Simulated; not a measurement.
# As2Rh2Sn8, PBE: a self-consistent calculation at fixed positions

Program: an electronic-structure code (development build), plane waves with its own PAW datasets. The cell is a known structure type with other elements put in, at an estimated volume. It was generated, and needn't be a real material.

## Input

Lengths are in Å, energies in eV and positions fractional. Keys for the starting density, mixing and convergence are left out.

```yaml
crystal:
  lattice:
    - [0.0, 6.789192, 0.0]
    - [6.789192, 0.0, 0.0]
    - [3.394596, 3.394596, -5.856146]
  atoms:
    - { symbol: As, position: [0.0, 0.0, 0.0] }
    - { symbol: As, position: [0.5, 0.5, 0.0] }
    - { symbol: Rh, position: [0.25, 0.25, 0.5] }
    - { symbol: Rh, position: [0.75, 0.75, 0.5] }
    - { symbol: Sn, position: [0.70492, 0.52566, 0.26942] }
    - { symbol: Sn, position: [0.52566, 0.02566, 0.26942] }
    - { symbol: Sn, position: [0.02566, 0.20492, 0.26942] }
    - { symbol: Sn, position: [0.20492, 0.70492, 0.26942] }
    - { symbol: Sn, position: [0.79508, 0.29508, 0.73058] }
    - { symbol: Sn, position: [0.97434, 0.79508, 0.73058] }
    - { symbol: Sn, position: [0.47434, 0.97434, 0.73058] }
    - { symbol: Sn, position: [0.29508, 0.47434, 0.73058] }
kpoints:
  mp_grid: { grid: [3, 3, 3], shift: [0.0, 0.0, 0.0] }
magnetization:
  spin_polarized: false
scf:
  occupations: { method: fermi_dirac }
  lower_state_search: "off"
hamiltonian:
  pseudopotentials: { kind: paw }
  xc: pbe
basis:
  ecutwfc: 420
```

## Result

- Free energy: -70712.6752 eV per cell, -5892.7229 eV per atom (its zero depends on the PAW datasets)
- Energy extrapolated to zero smearing: -70712.6009 eV per cell
- Valence electrons: 176
- k-points at the start of the run: 6
- Spin: not polarised

Electrons near each atom are the smooth valence density's integral over a sphere (radii in Å: As 1.40, Rh 1.40, Sn 1.40). The spheres may overlap, only waves up to 11 Å⁻¹ are summed, and the values aren't ionic charges.

| Atom | Electrons |
|---|---|
| As 1 | 13.93 |
| As 2 | 13.93 |
| Rh 3 | 16.22 |
| Rh 4 | 16.22 |
| Sn 5 | 12.20 |
| Sn 6 | 12.20 |
| Sn 7 | 12.20 |
| Sn 8 | 12.20 |
| Sn 9 | 12.20 |
| Sn 10 | 12.20 |
| Sn 11 | 12.20 |
| Sn 12 | 12.20 |

Long-wave Fourier components of the smooth valence density, as its integral over the cell times exp(-iG·r), in electrons:

| h k l | d, Å | Re | Im |
|---|---|---|---|
| 0 0 1 | 5.856 | -14.9 | 0.00 |
| 1 1 1 | 4.801 | 28.3 | 0.00 |
| 1 -1 0 | 4.801 | 28.3 | 0.00 |
| 1 1 0 | 3.713 | 0.28 | 0.00 |
| 1 -1 1 | 3.713 | 0.28 | 0.00 |
| 1 -1 -1 | 3.713 | 0.28 | 0.00 |
| 1 1 2 | 3.713 | 0.28 | 0.00 |
| 0 2 1 | 3.395 | 14.4 | 0.00 |
| 2 0 1 | 3.395 | 14.4 | 0.00 |
| 1 2 1 | 2.939 | 32.3 | 0.00 |
| 1 2 2 | 2.939 | 32.3 | 0.00 |
| 1 -2 0 | 2.939 | -32.3 | 0.00 |
| 1 -2 -1 | 2.939 | -32.3 | 0.00 |
| 2 1 1 | 2.939 | -32.3 | 0.00 |

This state isn't known to be the ground state.
